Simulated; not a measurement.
# LiGa2Au, LDA: a self-consistent calculation at fixed positions

Program: an electronic-structure code (development build), plane waves with its own PAW datasets. The cell is a known structure type with other elements put in, then strained and with its atoms displaced. It was generated, and needn't be a real material.

## Input

Lengths are in Å, energies in eV and positions fractional. Keys for the starting density, mixing and convergence are left out.

```yaml
crystal:
  lattice:
    - [-0.002148, 3.084831, 3.043458]
    - [3.108691, -0.018474, 3.059783]
    - [3.091325, 3.08379, -0.001107]
  atoms:
    - { symbol: Li, position: [0.110836, 0.951846, 0.011721] }
    - { symbol: Ga, position: [0.202245, 0.265538, 0.18142] }
    - { symbol: Ga, position: [0.708446, 0.741268, 0.778879] }
    - { symbol: Au, position: [0.503244, 0.563442, 0.447683] }
kpoints:
  mp_grid: { grid: [5, 5, 5], shift: [0.5, 0.0, 0.0] }
magnetization:
  spin_polarized: false
scf:
  occupations: { method: methfessel_paxton, width: 0.0466 }
  lower_state_search: "off"
hamiltonian:
  pseudopotentials: { kind: paw }
  xc: lda
basis:
  ecutwfc: 420
```

## Result

- Free energy: -20480.7004 eV per cell, -5120.1751 eV per atom (its zero depends on the PAW datasets)
- Energy extrapolated to zero smearing: -20480.7003 eV per cell
- Valence electrons: 48
- k-points at the start of the run: 63
- Spin: not polarised

Electrons near each atom are the smooth valence density's integral over a sphere (radii in Å: Li 1.40, Ga 1.40, Au 1.40). The spheres may overlap, only waves up to 11 Å⁻¹ are summed, and the values aren't ionic charges.

| Atom | Electrons |
|---|---|
| Li 1 | 3.45 |
| Ga 2 | 12.31 |
| Ga 3 | 12.33 |
| Au 4 | 18.18 |

Long-wave Fourier components of the smooth valence density, as its integral over the cell times exp(-iG·r), in electrons:

| h k l | d, Å | Re | Im |
|---|---|---|---|
| 0 1 0 | 3.579 | -11.9 | 5.88 |
| 1 0 0 | 3.554 | -11.4 | -0.98 |
| 0 0 1 | 3.552 | -4.67 | -3.74 |
| 1 1 1 | 3.550 | -16.0 | -1.59 |
| 0 1 1 | 3.101 | -4.08 | -2.25 |
| 1 0 1 | 3.094 | -3.32 | -4.65 |
| 1 1 0 | 3.052 | -5.16 | -10.3 |
| 1 -1 0 | 2.197 | 22.4 | 6.09 |
| 1 1 2 | 2.183 | 20.0 | 7.22 |
| 1 2 1 | 2.181 | 22.2 | 1.16 |
| 0 1 -1 | 2.179 | 20.9 | -6.73 |
| 1 0 -1 | 2.170 | 22.6 | -1.44 |
| 2 1 1 | 2.167 | 19.5 | 6.48 |
| 0 2 1 | 1.874 | -6.30 | 3.33 |

This state isn't known to be the ground state.
